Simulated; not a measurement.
# Li4Pt2, BLYP: a self-consistent calculation at fixed positions

Program: an electronic-structure code (development build), plane waves with its own PAW datasets. The cell is a known structure type with other elements put in, at an estimated volume, with no exact symmetry. It was generated, and needn't be a real material.

## Input

Lengths are in Å, energies in eV and positions fractional. Keys for the starting density, mixing and convergence are left out.

```yaml
crystal:
  lattice:
    - [4.26164431, 0.05905423, 0.05057402]
    - [-2.04770933, 3.80686112, 2.80525551]
    - [2.11164997, -3.68582687, 2.6900142]
  atoms:
    - { symbol: Li, position: [0.34623, 0.07197, 0.402018] }
    - { symbol: Li, position: [0.337692, 0.579963, 0.907795] }
    - { symbol: Li, position: [0.630606, 0.441832, 0.086197] }
    - { symbol: Li, position: [0.631133, 0.890585, 0.604416] }
    - { symbol: Pt, position: [0.031508, 0.009911, 0.975737] }
    - { symbol: Pt, position: [0.963312, 0.479618, 0.492968] }
kpoints:
  mp_grid: { grid: [5, 4, 4], shift: [0.5, 0.0, 0.0] }
magnetization:
  spin_polarized: false
scf:
  occupations: { method: gaussian, width: 0.1099 }
  lower_state_search: "off"
hamiltonian:
  pseudopotentials: { kind: paw }
  xc: blyp
basis:
  ecutwfc: 420
```

## Result

- Free energy: -25922.1239 eV per cell, -4320.3540 eV per atom (its zero depends on the PAW datasets)
- Energy extrapolated to zero smearing: -25922.1209 eV per cell
- Valence electrons: 48
- k-points at the start of the run: 42
- Spin: not polarised

Electrons near each atom are the smooth valence density's integral over a sphere (radii in Å: Li 1.40, Pt 1.40). The spheres may overlap, only waves up to 11 Å⁻¹ are summed, and the values aren't ionic charges.

| Atom | Electrons |
|---|---|
| Li 1 | 2.78 |
| Li 2 | 2.82 |
| Li 3 | 2.80 |
| Li 4 | 2.85 |
| Pt 5 | 16.95 |
| Pt 6 | 16.94 |

Long-wave Fourier components of the smooth valence density, as its integral over the cell times exp(-iG·r), in electrons:

| h k l | d, Å | Re | Im |
|---|---|---|---|
| 0 1 0 | 4.534 | -0.22 | -2.00 |
| 0 0 1 | 4.350 | 0.04 | 1.71 |
| 0 1 -1 | 3.772 | 22.0 | -1.71 |
| 1 0 0 | 3.752 | 20.3 | -0.04 |
| 1 -1 1 | 3.668 | 22.0 | 1.97 |
| 1 0 1 | 3.403 | 0.25 | -3.91 |
| 1 -1 0 | 3.329 | 0.37 | -2.75 |
| 0 1 1 | 2.745 | 12.7 | 2.44 |
| 1 1 0 | 2.590 | 0.10 | -6.16 |
| 1 -2 1 | 2.503 | -0.69 | 1.68 |
| 1 0 -1 | 2.489 | -0.28 | -4.62 |
| 1 -1 2 | 2.468 | 0.53 | -1.02 |
| 0 2 -1 | 2.325 | 0.97 | -3.78 |
| 0 2 0 | 2.267 | 18.6 | 1.03 |

This state isn't known to be the ground state.
